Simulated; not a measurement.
# F6MoNa, r2SCAN with spin-orbit coupling: a self-consistent calculation at fixed positions

Program: an electronic-structure code (development build), plane waves with its own PAW datasets. The cell is strained, with displaced atoms. It was generated, and needn't be a real material.

## Input

Lengths are in Å, energies in eV and positions fractional. Keys for the starting density, mixing and convergence are left out.

```yaml
crystal:
  lattice:
    - [0.036226, 4.080235, 3.956991]
    - [4.164751, 0.019903, 3.973315]
    - [4.157692, 4.089498, 0.026963]
  atoms:
    - { symbol: F, position: [0.810787, 0.215549, 0.19957] }
    - { symbol: F, position: [0.22422, 0.784154, 0.210093] }
    - { symbol: F, position: [0.213663, 0.795383, 0.775265] }
    - { symbol: F, position: [0.783671, 0.223918, 0.789356] }
    - { symbol: F, position: [0.206415, 0.212843, 0.788929] }
    - { symbol: F, position: [0.797668, 0.772667, 0.197805] }
    - { symbol: Mo, position: [0.981492, 0.021052, 0.000826], spin: 2, spin_axis: [0.71292, 0.70123, 0.00462] }
    - { symbol: Na, position: [0.465781, 0.511339, 0.499651] }
kpoints:
  mp_grid: { grid: [4, 4, 4], shift: [0.0, 0.5, 0.0] }
magnetization:
  noncollinear: true
  spin_orbit: true
scf:
  occupations: { method: fermi_dirac, width: 0.026 }
hamiltonian:
  pseudopotentials: { kind: paw_fr }
  xc: r2scan
basis:
  ecutwfc: 500
```

## Result

- Free energy: -11309.8772 eV per cell, -1413.7346 eV per atom (its zero depends on the PAW datasets)
- Energy extrapolated to zero smearing: -11309.8772 eV per cell
- Valence electrons: 65
- k-points at the start of the run: 64
- Spin: spinor wavefunctions
- Total spin moment of the cell: about (0.7, 0.7, 0.0) μB

Electrons near each atom are the smooth valence density's integral over a sphere (radii in Å: F 0.96, Mo 1.40, Na 1.40). The spheres may overlap, only waves up to 11 Å⁻¹ are summed, and the values aren't ionic charges. The spin moments are the program's own, under a smooth weight round each atom that overlaps its neighbours', so an atom can show some of a neighbour's spin and they needn't add up to the total.

| Atom | Electrons | Spin moment (x, y, z), μB |
|---|---|---|
| F 1 | 6.99 | 0.10, 0.10, 0.01 |
| F 2 | 6.84 | 0.09, 0.09, 0.00 |
| F 3 | 6.82 | 0.06, 0.06, 0.00 |
| F 4 | 6.96 | 0.14, 0.14, 0.00 |
| F 5 | 6.99 | 0.08, 0.08, 0.00 |
| F 6 | 6.89 | 0.05, 0.05, 0.00 |
| Mo 7 | 16.64 | 0.47, 0.46, 0.01 |
| Na 8 | 8.34 | 0.00, 0.00, 0.00 |

Long-wave Fourier components of the smooth valence density, as the integral over the cell of the density times exp(-iG·r), in electrons:

| h k l | d, Å | Re | Im |
|---|---|---|---|
| 1 1 1 | 4.713 | 10.6 | -1.30 |
| 0 1 0 | 4.683 | 10.5 | -0.62 |
| 0 0 1 | 4.671 | 12.4 | 0.33 |
| 1 0 0 | 4.658 | 12.5 | -1.03 |
| 0 1 1 | 4.143 | 30.6 | -1.49 |
| 1 0 1 | 4.075 | 30.0 | 3.26 |
| 1 1 0 | 3.951 | 30.2 | -1.45 |
| 1 1 2 | 2.915 | 5.06 | 2.01 |
| 1 -1 0 | 2.895 | 4.79 | 3.40 |
| 1 2 1 | 2.875 | 4.82 | -1.96 |
| 1 0 -1 | 2.844 | 6.04 | 3.89 |
| 2 1 1 | 2.840 | 4.57 | 1.97 |
| 0 1 -1 | 2.833 | 4.97 | -2.36 |
| 1 2 2 | 2.496 | -2.28 | -1.69 |

This state isn't known to be the ground state.
